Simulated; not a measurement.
# Zn4TeAuCu2, r2SCAN with spin-orbit coupling: a self-consistent calculation at fixed positions

Program: an electronic-structure code (development build), plane waves with its own PAW datasets. The cell is a crystal's, with a point defect. It was generated, and needn't be a real material.

## Input

Lengths are in Å, energies in eV and positions fractional. Keys for the starting density, mixing and convergence are left out.

```yaml
crystal:
  lattice:
    - [-3.125459, 0.057258, 3.225524]
    - [3.1001, 0.101778, 3.200165]
    - [0.04452, 6.249905, 0.159036]
  atoms:
    - { symbol: Zn, position: [0.998536, 0.497286, 0.244046] }
    - { symbol: Zn, position: [0.515748, 0.017029, 0.751195] }
    - { symbol: Zn, position: [0.000174, 0.531009, 0.750186] }
    - { symbol: Zn, position: [0.492725, 0.99564, 0.246243] }
    - { symbol: Te, position: [0.993179, 0.004923, 0.981357] }
    - { symbol: Au, position: [0.512759, 0.492586, 0.505666] }
    - { symbol: Cu, position: [0.020597, 0.994546, 0.49274] }
    - { symbol: Cu, position: [0.504579, 0.490296, 0.009082] }
kpoints:
  mp_grid: { grid: [4, 4, 3], shift: [0.5, 0.0, 0.0] }
magnetization:
  noncollinear: true
  spin_orbit: true
scf:
  occupations: { method: fermi_dirac, width: 0.0369 }
hamiltonian:
  pseudopotentials: { kind: paw_fr }
  xc: r2scan
basis:
  ecutwfc: 500
```

## Result

- Free energy: -46672.9744 eV per cell, -5834.1218 eV per atom (its zero depends on the PAW datasets)
- Energy extrapolated to zero smearing: -46672.9704 eV per cell
- Valence electrons: 121
- k-points at the start of the run: 24
- Spin: spinor wavefunctions, with every site's spin moment under 0.01 μB

Electrons near each atom are the smooth valence density's integral over a sphere (radii in Å: Zn 1.40, Te 1.40, Au 1.40, Cu 1.40). The spheres may overlap, only waves up to 11 Å⁻¹ are summed, and the values aren't ionic charges.

| Atom | Electrons |
|---|---|
| Zn 1 | 11.31 |
| Zn 2 | 11.40 |
| Zn 3 | 11.40 |
| Zn 4 | 11.34 |
| Te 5 | 14.35 |
| Au 6 | 17.91 |
| Cu 7 | 18.41 |
| Cu 8 | 18.46 |

Long-wave Fourier components of the smooth valence density, as its integral over the cell times exp(-iG·r), in electrons:

| h k l | d, Å | Re | Im |
|---|---|---|---|
| 0 0 1 | 6.244 | -2.40 | 0.40 |
| 1 0 0 | 4.488 | -3.02 | 0.67 |
| 0 1 0 | 4.450 | -2.74 | -0.56 |
| 0 1 1 | 3.704 | -7.74 | -0.12 |
| 1 0 1 | 3.688 | -8.33 | 2.87 |
| 1 0 -1 | 3.603 | -5.61 | 0.85 |
| 0 1 -1 | 3.549 | -6.57 | -2.27 |
| 1 1 0 | 3.210 | 17.7 | 1.40 |
| 0 0 2 | 3.122 | 16.7 | 0.14 |
| 1 -1 0 | 3.112 | 16.8 | -6.42 |
| 1 1 1 | 2.915 | -7.07 | 2.62 |
| 1 -1 -1 | 2.802 | -3.93 | 2.97 |
| 1 1 -1 | 2.798 | 1.38 | 2.00 |
| 1 -1 1 | 2.769 | -1.21 | 3.16 |

This state isn't known to be the ground state.
